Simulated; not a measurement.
# LaSe, BLYP: a self-consistent calculation at fixed positions

Program: an electronic-structure code (development build), plane waves with its own PAW datasets. The cell is a known structure type with other elements put in, then strained and with its atoms displaced. It was generated, and needn't be a real material.

## Input

Lengths are in Å, energies in eV and positions fractional. Keys for the starting density, mixing and convergence are left out.

```yaml
crystal:
  lattice:
    - [-0.03095, 3.333143, 3.208967]
    - [3.163154, -0.022484, 3.200501]
    - [3.100434, 3.261958, 0.040236]
  atoms:
    - { symbol: La, position: [0.98832, 0.021267, 0.984784] }
    - { symbol: Se, position: [0.514357, 0.486768, 0.491321] }
kpoints:
  mp_grid: { grid: [5, 5, 5], shift: [0.5, 0.0, 0.5] }
magnetization:
  spin_polarized: false
scf:
  occupations: { method: fermi_dirac, width: 0.07 }
  lower_state_search: "off"
hamiltonian:
  pseudopotentials: { kind: paw }
  xc: blyp
basis:
  ecutwfc: 420
```

## Result

- Free energy: -11753.0051 eV per cell, -5876.5025 eV per atom (its zero depends on the PAW datasets)
- Energy extrapolated to zero smearing: -11752.9873 eV per cell
- Valence electrons: 27
- k-points at the start of the run: 63
- Spin: not polarised

Electrons near each atom are the smooth valence density's integral over a sphere (radii in Å: La 1.40, Se 1.40). The spheres may overlap, only waves up to 11 Å⁻¹ are summed, and the values aren't ionic charges.

| Atom | Electrons |
|---|---|
| La 1 | 8.17 |
| Se 2 | 15.07 |

Long-wave Fourier components of the smooth valence density, as its integral over the cell times exp(-iG·r), in electrons:

| h k l | d, Å | Re | Im |
|---|---|---|---|
| 1 0 0 | 3.749 | -6.91 | 1.53 |
| 0 1 0 | 3.738 | -6.94 | -1.77 |
| 1 1 1 | 3.703 | -6.94 | -0.40 |
| 0 0 1 | 3.642 | -6.96 | -0.16 |
| 1 0 1 | 3.307 | 16.3 | 0.38 |
| 1 1 0 | 3.184 | 15.7 | -0.34 |
| 0 1 1 | 3.146 | 15.4 | 1.38 |
| 1 -1 0 | 2.313 | 11.1 | -1.07 |
| 2 1 1 | 2.312 | 11.2 | -0.13 |
| 0 1 -1 | 2.277 | 11.0 | -0.25 |
| 1 2 1 | 2.250 | 10.7 | 0.93 |
| 1 1 2 | 2.247 | 10.8 | 1.16 |
| 1 0 -1 | 2.227 | 10.6 | -1.29 |
| 2 0 1 | 2.001 | -6.23 | 1.32 |

This state isn't known to be the ground state.
